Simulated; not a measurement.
# WSr2O6Co, PBE: a self-consistent calculation at fixed positions

Program: an electronic-structure code (development build), plane waves with its own PAW datasets. The cell is disordered. It was generated, and needn't be a real material.

## Input

Lengths are in Å, energies in eV and positions fractional. Keys for the starting density, mixing and convergence are left out.

```yaml
crystal:
  lattice:
    - [6.085871, -1.189509, -0.10449]
    - [0.419103, 4.723111, 0.176011]
    - [-0.293703, 0.379183, 4.846152]
  atoms:
    - { symbol: W, position: [0.381406, 0.002481, 0.295352] }
    - { symbol: Sr, position: [0.942993, 0.797341, 0.010221] }
    - { symbol: Sr, position: [0.622931, 0.275495, 0.773809] }
    - { symbol: O, position: [0.063983, 0.833402, 0.517235] }
    - { symbol: O, position: [0.479809, 0.760254, 0.723802] }
    - { symbol: O, position: [0.017708, 0.29301, 0.664228] }
    - { symbol: O, position: [0.637564, 0.67729, 0.389884] }
    - { symbol: O, position: [0.796243, 0.331449, 0.262805] }
    - { symbol: O, position: [0.830099, 0.0027, 0.438033] }
    - { symbol: Co, position: [0.332421, 0.524573, 0.063476] }
kpoints:
  mp_grid: { grid: [3, 4, 4], shift: [0.5, 0.0, 0.5] }
magnetization:
  spin_polarized: false
scf:
  occupations: { method: fermi_dirac }
  lower_state_search: "off"
hamiltonian:
  pseudopotentials: { kind: paw }
  xc: pbe
basis:
  ecutwfc: 420
```

## Result

- Free energy: -25987.9543 eV per cell, -2598.7954 eV per atom (its zero depends on the PAW datasets)
- Energy extrapolated to zero smearing: -25987.7993 eV per cell
- Valence electrons: 87
- k-points at the start of the run: 24
- Spin: not polarised

Electrons near each atom are the smooth valence density's integral over a sphere (radii in Å: W 1.40, Sr 1.40, O 0.95, Co 1.39). The spheres may overlap, only waves up to 11 Å⁻¹ are summed, and the values aren't ionic charges.

| Atom | Electrons |
|---|---|
| W 1 | 12.04 |
| Sr 2 | 8.13 |
| Sr 3 | 8.23 |
| O 4 | 5.43 |
| O 5 | 5.51 |
| O 6 | 5.35 |
| O 7 | 5.42 |
| O 8 | 5.43 |
| O 9 | 5.39 |
| Co 10 | 16.38 |

Long-wave Fourier components of the smooth valence density, as its integral over the cell times exp(-iG·r), in electrons:

| h k l | d, Å | Re | Im |
|---|---|---|---|
| 1 0 0 | 6.148 | -8.69 | -2.34 |
| 0 0 1 | 4.825 | 0.48 | -9.54 |
| 0 1 0 | 4.695 | -1.67 | 6.62 |
| 1 0 -1 | 3.953 | -0.98 | -15.9 |
| 1 -1 0 | 3.917 | -0.46 | 6.40 |
| 1 0 1 | 3.656 | -9.99 | -7.51 |
| 1 1 0 | 3.570 | 12.3 | 3.42 |
| 0 1 1 | 3.548 | -13.5 | -1.49 |
| 1 -1 -1 | 3.264 | 7.01 | 5.13 |
| 0 1 -1 | 3.208 | -19.9 | 2.56 |
| 2 0 0 | 3.074 | 2.93 | 15.3 |
| 1 1 1 | 2.912 | 5.74 | 17.2 |
| 1 -1 1 | 2.858 | 0.05 | 4.86 |
| 1 1 -1 | 2.830 | 5.01 | 12.8 |

This state isn't known to be the ground state.
